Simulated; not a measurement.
# CNd3Tl, r2SCAN: a self-consistent calculation at fixed positions

Program: an electronic-structure code (development build), plane waves with its own PAW datasets. The cell is a known structure type with other elements put in, at an estimated volume. It was generated, and needn't be a real material.

## Input

Lengths are in Å, energies in eV and positions fractional. Keys for the starting density, mixing and convergence are left out.

```yaml
crystal:
  lattice:
    - [5.075625, 0.0, 0.0]
    - [0.0, 5.075625, 0.0]
    - [0.0, 0.0, 5.075625]
  atoms:
    - { symbol: C, position: [0.5, 0.5, 0.5] }
    - { symbol: Nd, position: [0.5, 0.5, 0.0] }
    - { symbol: Nd, position: [0.0, 0.5, 0.5] }
    - { symbol: Nd, position: [0.5, 0.0, 0.5] }
    - { symbol: Tl, position: [0.0, 0.0, 0.0] }
kpoints:
  mp_grid: { grid: [4, 4, 4], shift: [0.5, 0.5, 0.5] }
magnetization:
  spin_polarized: false
scf:
  occupations: { method: fermi_dirac }
  lower_state_search: standard
hamiltonian:
  pseudopotentials: { kind: paw }
  xc: r2scan
basis:
  ecutwfc: 500
```

## Result

- Free energy: -33739.7674 eV per cell, -6747.9535 eV per atom (its zero depends on the PAW datasets)
- Energy extrapolated to zero smearing: -33739.3298 eV per cell
- Valence electrons: 59
- k-points at the start of the run: 32 (the crystal's symmetry wasn't imposed)
- Spin: not polarised

Electrons near each atom are the smooth valence density's integral over a sphere (radii in Å: C 1.06, Nd 1.40, Tl 1.40). The spheres may overlap, only waves up to 11 Å⁻¹ are summed, and the values aren't ionic charges.

| Atom | Electrons |
|---|---|
| C 1 | 3.70 |
| Nd 2 | 11.55 |
| Nd 3 | 11.55 |
| Nd 4 | 11.55 |
| Tl 5 | 11.37 |

Long-wave Fourier components of the smooth valence density, as its integral over the cell times exp(-iG·r), in electrons:

| h k l | d, Å | Re | Im |
|---|---|---|---|
| 0 0 1 | 5.076 | -3.49 | 0.00 |
| 0 1 0 | 5.076 | -3.49 | 0.00 |
| 1 0 0 | 5.076 | -3.49 | 0.00 |
| 0 1 1 | 3.589 | 3.30 | 0.00 |
| 0 1 -1 | 3.589 | 3.30 | 0.00 |
| 1 0 1 | 3.589 | 3.30 | 0.00 |
| 1 0 -1 | 3.589 | 3.30 | 0.00 |
| 1 1 0 | 3.589 | 3.30 | 0.00 |
| 1 -1 0 | 3.589 | 3.30 | 0.00 |
| 1 1 1 | 2.930 | 23.3 | 0.00 |
| 1 1 -1 | 2.930 | 23.3 | 0.00 |
| 1 -1 1 | 2.930 | 23.3 | 0.00 |
| 1 -1 -1 | 2.930 | 23.3 | 0.00 |
| 0 0 2 | 2.538 | 23.0 | 0.00 |

This state isn't known to be the ground state.
